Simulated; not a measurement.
# W2O4, r2SCAN +U: a self-consistent calculation at fixed positions

Program: an electronic-structure code (development build), plane waves with its own PAW datasets. The cell is a known structure type with other elements put in, at an estimated volume. It was generated, and needn't be a real material.

## Input

Lengths are in Å, energies in eV and positions fractional. Keys for the starting density, mixing and convergence are left out.

```yaml
crystal:
  lattice:
    - [4.81160707, 0.0, 0.0]
    - [0.0, 4.81160707, 0.0]
    - [0.0, 0.0, 3.16291797]
  atoms:
    - { symbol: W, position: [0.0, 0.0, 0.0], spin: 2.0 }
    - { symbol: W, position: [0.5, 0.5, 0.5], spin: 2.0 }
    - { symbol: O, position: [0.304, 0.304, 0.0] }
    - { symbol: O, position: [0.696, 0.696, 0.0] }
    - { symbol: O, position: [0.804, 0.196, 0.5] }
    - { symbol: O, position: [0.196, 0.804, 0.5] }
kpoints:
  mp_grid: { grid: [4, 4, 6], shift: [0.5, 0.5, 0.5] }
magnetization:
  spin_polarized: true
scf:
  occupations: { method: fermi_dirac }
hamiltonian:
  pseudopotentials: { kind: paw }
  xc: r2scan
  hubbard:
    projectors: all-electron-ortho-atomic
    sites: [{ species: W, l: d, u_eff: 1.83 }]
basis:
  ecutwfc: 500
```

## Result

- Free energy: -23066.3827 eV per cell, -3844.3971 eV per atom (its zero depends on the PAW datasets)
- Energy extrapolated to zero smearing: -23066.3675 eV per cell
- Valence electrons: 52
- k-points at the start of the run: 9
- Spin: collinear
- Total spin moment of the cell: about 4.0 μB

Electrons near each atom are the smooth valence density's integral over a sphere (radii in Å: W 1.40, O 0.95). The spheres may overlap, only waves up to 11 Å⁻¹ are summed, and the values aren't ionic charges. The spin moments are the program's own, from other spheres that don't overlap.

| Atom | Electrons | Spin moment, μB |
|---|---|---|
| W 1 | 12.56 | 1.10 |
| W 2 | 12.56 | 1.10 |
| O 3 | 5.80 | -0.01 |
| O 4 | 5.80 | -0.01 |
| O 5 | 5.80 | -0.01 |
| O 6 | 5.80 | -0.01 |

Long-wave Fourier components of the smooth valence density, as its integral over the cell times exp(-iG·r), in electrons:

| h k l | d, Å | Re | Im |
|---|---|---|---|
| 1 1 0 | 3.402 | 18.4 | 0.00 |
| 1 -1 0 | 3.402 | 18.4 | 0.00 |
| 0 1 1 | 2.643 | 6.93 | 0.00 |
| 0 1 -1 | 2.643 | 6.93 | 0.00 |
| 1 0 1 | 2.643 | 6.93 | 0.00 |
| 1 0 -1 | 2.643 | 6.93 | 0.00 |
| 0 2 0 | 2.406 | -0.69 | 0.00 |
| 2 0 0 | 2.406 | -0.69 | 0.00 |
| 1 1 1 | 2.317 | -12.9 | 0.00 |
| 1 1 -1 | 2.317 | -12.9 | 0.00 |
| 1 -1 1 | 2.317 | 12.9 | 0.00 |
| 1 -1 -1 | 2.317 | 12.9 | 0.00 |
| 1 2 0 | 2.152 | 7.97 | 0.00 |
| 1 -2 0 | 2.152 | -7.97 | 0.00 |

This state isn't known to be the ground state.
